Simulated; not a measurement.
# Ir2Ge2O6, revPBE: a self-consistent calculation at fixed positions

Program: an electronic-structure code (development build), plane waves with its own PAW datasets. The cell is a known structure type with other elements put in, at an estimated volume. It was generated, and needn't be a real material.

## Input

Lengths are in Å, energies in eV and positions fractional. Keys for the starting density, mixing and convergence are left out.

```yaml
crystal:
  lattice:
    - [5.029462, 0.0, 0.0]
    - [-2.514731, 4.355648, 0.0]
    - [-2.514731, 1.451883, 4.78863]
  atoms:
    - { symbol: Ir, position: [0.36388, 0.63612, 0.09164] }
    - { symbol: Ir, position: [0.63612, 0.36388, 0.90836] }
    - { symbol: Ge, position: [0.15687, 0.84313, 0.47061] }
    - { symbol: Ge, position: [0.84313, 0.15687, 0.52939] }
    - { symbol: O, position: [0.5599, 0.796, 0.7221] }
    - { symbol: O, position: [0.204, 0.0418, 0.7221] }
    - { symbol: O, position: [0.9582, 0.4401, 0.7221] }
    - { symbol: O, position: [0.4401, 0.204, 0.2779] }
    - { symbol: O, position: [0.796, 0.9582, 0.2779] }
    - { symbol: O, position: [0.0418, 0.5599, 0.2779] }
kpoints:
  mp_grid: { grid: [4, 4, 4], shift: [0.0, 0.0, 0.0] }
magnetization:
  spin_polarized: false
scf:
  occupations: { method: fermi_dirac, width: 0.0587 }
  lower_state_search: "off"
hamiltonian:
  pseudopotentials: { kind: paw }
  xc: revpbe
basis:
  ecutwfc: 420
```

## Result

- Free energy: -35889.5917 eV per cell, -3588.9592 eV per atom (its zero depends on the PAW datasets)
- Energy extrapolated to zero smearing: -35889.5606 eV per cell
- Valence electrons: 98
- k-points at the start of the run: 14
- Spin: not polarised

Electrons near each atom are the smooth valence density's integral over a sphere (radii in Å: Ir 1.40, Ge 1.40, O 0.95). The spheres may overlap, only waves up to 11 Å⁻¹ are summed, and the values aren't ionic charges.

| Atom | Electrons |
|---|---|
| Ir 1 | 15.85 |
| Ir 2 | 15.85 |
| Ge 3 | 14.41 |
| Ge 4 | 14.41 |
| O 5 | 5.76 |
| O 6 | 5.76 |
| O 7 | 5.76 |
| O 8 | 5.76 |
| O 9 | 5.76 |
| O 10 | 5.76 |

Long-wave Fourier components of the smooth valence density, as its integral over the cell times exp(-iG·r), in electrons:

| h k l | d, Å | Re | Im |
|---|---|---|---|
| 0 0 1 | 4.789 | -5.77 | 0.00 |
| 0 1 0 | 4.168 | -1.08 | 0.00 |
| 1 0 0 | 4.168 | -1.08 | 0.00 |
| 1 -1 -1 | 4.168 | -1.08 | 0.00 |
| 1 0 -1 | 3.724 | -15.3 | 0.00 |
| 1 -1 0 | 3.724 | -15.3 | 0.00 |
| 0 1 1 | 3.724 | -15.3 | 0.00 |
| 0 1 -1 | 2.771 | -28.0 | 0.00 |
| 1 0 1 | 2.771 | -28.0 | 0.00 |
| 1 -1 -2 | 2.771 | -28.0 | 0.00 |
| 1 1 0 | 2.515 | 22.8 | 0.00 |
| 2 -1 -1 | 2.515 | 22.8 | 0.00 |
| 1 -2 -1 | 2.515 | 22.8 | 0.00 |
| 0 1 2 | 2.398 | 8.65 | 0.00 |

This state isn't known to be the ground state.
